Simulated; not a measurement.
# Ag2F6Cs2, PBE with spin-orbit coupling: a self-consistent calculation at fixed positions

Program: an electronic-structure code (development build), plane waves with its own PAW datasets. The cell is a known structure type with other elements put in, then strained and with its atoms displaced. It was generated, and needn't be a real material.

## Input

Lengths are in Å, energies in eV and positions fractional. Keys for the starting density, mixing and convergence are left out.

```yaml
crystal:
  lattice:
    - [-3.391766, 3.339419, 4.158222]
    - [3.309468, -3.110952, 3.924965]
    - [3.169602, 2.888789, -3.986737]
  atoms:
    - { symbol: Ag, position: [0.500723, 0.003415, 0.500942] }
    - { symbol: Ag, position: [0.9967, 0.506744, 0.498365] }
    - { symbol: F, position: [0.740038, 0.239051, 0.485278] }
    - { symbol: F, position: [0.230101, 0.745873, 0.485364] }
    - { symbol: Cs, position: [0.255395, 0.256434, 0.000369] }
    - { symbol: Cs, position: [0.761544, 0.753515, 0.005826] }
    - { symbol: F, position: [0.738736, 0.239907, 0.97216] }
    - { symbol: F, position: [0.2388, 0.276236, 0.520351] }
    - { symbol: F, position: [0.260422, 0.779734, 0.042607] }
    - { symbol: F, position: [0.755748, 0.712868, 0.485249] }
kpoints:
  mp_grid: { grid: [4, 4, 4], shift: [0.0, 0.0, 0.5] }
magnetization:
  noncollinear: true
  spin_orbit: true
scf:
  occupations: { method: fermi_dirac }
hamiltonian:
  pseudopotentials: { kind: paw_fr }
  xc: pbe
basis:
  ecutwfc: 420
```

## Result

- Free energy: -31387.0644 eV per cell, -3138.7064 eV per atom (its zero depends on the PAW datasets)
- Energy extrapolated to zero smearing: -31387.0267 eV per cell
- Valence electrons: 98
- k-points at the start of the run: 32
- Spin: spinor wavefunctions, with every site's spin moment under 0.01 μB

Electrons near each atom are the smooth valence density's integral over a sphere (radii in Å: Ag 1.40, F 0.96, Cs 1.40). The spheres may overlap, only waves up to 11 Å⁻¹ are summed, and the values aren't ionic charges.

| Atom | Electrons |
|---|---|
| Ag 1 | 18.29 |
| Ag 2 | 18.20 |
| F 3 | 6.73 |
| F 4 | 6.73 |
| Cs 5 | 6.73 |
| Cs 6 | 6.73 |
| F 7 | 6.69 |
| F 8 | 6.67 |
| F 9 | 6.70 |
| F 10 | 6.68 |

Long-wave Fourier components of the smooth valence density, as its integral over the cell times exp(-iG·r), in electrons:

| h k l | d, Å | Re | Im |
|---|---|---|---|
| 1 0 -1 | 5.089 | -0.53 | -0.11 |
| 1 0 0 | 5.058 | 0.45 | 0.43 |
| 0 1 0 | 5.006 | -0.79 | 0.15 |
| 0 1 -1 | 4.797 | -0.67 | -0.48 |
| 1 -1 0 | 4.642 | -33.2 | -3.11 |
| 0 0 1 | 4.332 | -32.9 | -1.77 |
| 1 1 -1 | 4.037 | 32.5 | -0.05 |
| 1 -1 -1 | 3.233 | 22.9 | -0.76 |
| 2 0 -1 | 3.129 | -21.4 | 1.25 |
| 1 -1 1 | 3.105 | 20.9 | 2.53 |
| 1 1 0 | 2.994 | -20.3 | 1.45 |
| 0 2 -1 | 2.969 | -20.2 | 3.65 |
| 1 1 -2 | 2.914 | -19.8 | -0.11 |
| 2 -1 -1 | 2.811 | -5.39 | 0.37 |

This state isn't known to be the ground state.
